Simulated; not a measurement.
# PtO, r2SCAN: a self-consistent calculation at fixed positions

Program: an electronic-structure code (development build), plane waves with its own PAW datasets. The cell is a known structure type with other elements put in, then strained and with its atoms displaced. It was generated, and needn't be a real material.

## Input

Lengths are in Å, energies in eV and positions fractional. Keys for the starting density, mixing and convergence are left out.

```yaml
crystal:
  lattice:
    - [0.041319, 2.087891, 2.209799]
    - [2.196563, -0.043932, 2.295049]
    - [2.153833, 2.130413, -0.001203]
  atoms:
    - { symbol: Pt, position: [0.999382, 0.99923, 0.012922] }
    - { symbol: O, position: [0.502977, 0.496657, 0.479003] }
kpoints:
  mp_grid: { grid: [7, 7, 7], shift: [0.0, 0.5, 0.5] }
magnetization:
  spin_polarized: false
scf:
  occupations: { method: fermi_dirac }
  lower_state_search: "off"
hamiltonian:
  pseudopotentials: { kind: paw }
  xc: r2scan
basis:
  ecutwfc: 500
```

## Result

- Free energy: -13101.2854 eV per cell, -6550.6427 eV per atom (its zero depends on the PAW datasets)
- Energy extrapolated to zero smearing: -13101.2683 eV per cell
- Valence electrons: 24
- k-points at the start of the run: 172
- Spin: not polarised

Electrons near each atom are the smooth valence density's integral over a sphere (radii in Å: Pt 1.40, O 0.95). The spheres may overlap, only waves up to 11 Å⁻¹ are summed, and the values aren't ionic charges.

| Atom | Electrons |
|---|---|
| Pt 1 | 17.20 |
| O 2 | 5.73 |

Long-wave Fourier components of the smooth valence density, as the integral over the cell of the density times exp(-iG·r), in electrons:

| h k l | d, Å | Re | Im |
|---|---|---|---|
| 0 1 0 | 2.579 | 5.42 | -0.04 |
| 0 0 1 | 2.514 | 5.22 | -1.24 |
| 1 1 1 | 2.512 | 5.22 | -1.17 |
| 1 0 0 | 2.451 | 5.03 | 0.10 |
| 1 1 0 | 2.250 | 11.2 | 0.08 |
| 0 1 1 | 2.153 | 10.5 | -0.07 |
| 1 0 1 | 2.130 | 10.4 | -0.20 |
| 1 2 1 | 1.586 | 5.94 | 0.04 |
| 0 1 -1 | 1.578 | 5.89 | 0.12 |
| 1 0 -1 | 1.527 | 5.37 | 0.02 |
| 2 1 1 | 1.517 | 5.31 | -0.03 |
| 1 1 2 | 1.515 | 5.24 | -0.06 |
| 1 -1 0 | 1.514 | 5.35 | -0.08 |
| 1 2 0 | 1.375 | 1.05 | 0.00 |

This state isn't known to be the ground state.
